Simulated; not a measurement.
# N2CCrClSr2, PBE: a self-consistent calculation at fixed positions

Program: an electronic-structure code (development build), plane waves with its own PAW datasets. The cell is a crystal's, with a point defect. It was generated, and needn't be a real material.

## Input

Lengths are in Å, energies in eV and positions fractional. Keys for the starting density, mixing and convergence are left out.

```yaml
crystal:
  lattice:
    - [-0.041342, 4.084169, -0.092334]
    - [4.75654, -2.088877, 0.180175]
    - [0.773266, 0.146389, -7.205239]
  atoms:
    - { symbol: "N", position: [0.109191, 0.237511, 0.556117] }
    - { symbol: "N", position: [0.874564, 0.77423, 0.453771] }
    - { symbol: C, position: [0.991904, 0.001109, 0.493098] }
    - { symbol: Cr, position: [0.371917, 0.752666, 0.845145] }
    - { symbol: Cl, position: [0.630097, 0.258675, 0.152768] }
    - { symbol: Sr, position: [0.306418, 0.626162, 0.264606] }
    - { symbol: Sr, position: [0.678187, 0.356768, 0.739105] }
kpoints:
  mp_grid: { grid: [5, 4, 3], shift: [0.5, 0.5, 0.0] }
magnetization:
  spin_polarized: false
scf:
  occupations: { method: fermi_dirac }
  lower_state_search: "off"
hamiltonian:
  pseudopotentials: { kind: paw }
  xc: pbe
basis:
  ecutwfc: 420
```

## Result

- Free energy: -12563.7221 eV per cell, -1794.8174 eV per atom (its zero depends on the PAW datasets)
- Energy extrapolated to zero smearing: -12563.4566 eV per cell
- Valence electrons: 55
- k-points at the start of the run: 30
- Spin: not polarised

Electrons near each atom are the smooth valence density's integral over a sphere (radii in Å: N 1.02, C 1.06, Cr 1.40, Cl 1.28, Sr 1.40). The spheres may overlap, only waves up to 11 Å⁻¹ are summed, and the values aren't ionic charges.

| Atom | Electrons |
|---|---|
| N 1 | 5.33 |
| N 2 | 5.55 |
| C 3 | 5.59 |
| Cr 4 | 12.95 |
| Cl 5 | 6.27 |
| Sr 6 | 8.09 |
| Sr 7 | 8.20 |

Long-wave Fourier components of the smooth valence density, as its integral over the cell times exp(-iG·r), in electrons:

| h k l | d, Å | Re | Im |
|---|---|---|---|
| 0 0 1 | 7.219 | -3.06 | 5.74 |
| 0 1 0 | 4.722 | -5.30 | 5.70 |
| 0 1 1 | 4.104 | -4.18 | 4.07 |
| 0 1 -1 | 3.816 | -1.67 | 2.69 |
| 1 -1 0 | 3.779 | -7.24 | 4.66 |
| 1 0 0 | 3.714 | -6.35 | -4.11 |
| 0 0 2 | 3.610 | -7.54 | 5.75 |
| 1 0 1 | 3.401 | -12.7 | -6.49 |
| 1 -1 1 | 3.360 | -13.4 | -2.38 |
| 1 -1 -1 | 3.337 | -12.9 | 5.40 |
| 1 0 -1 | 3.211 | -13.0 | 1.06 |
| 0 1 2 | 2.984 | -8.61 | -1.19 |
| 0 1 -2 | 2.764 | 24.1 | -1.97 |
| 1 0 2 | 2.685 | 18.2 | -1.79 |

This state isn't known to be the ground state.
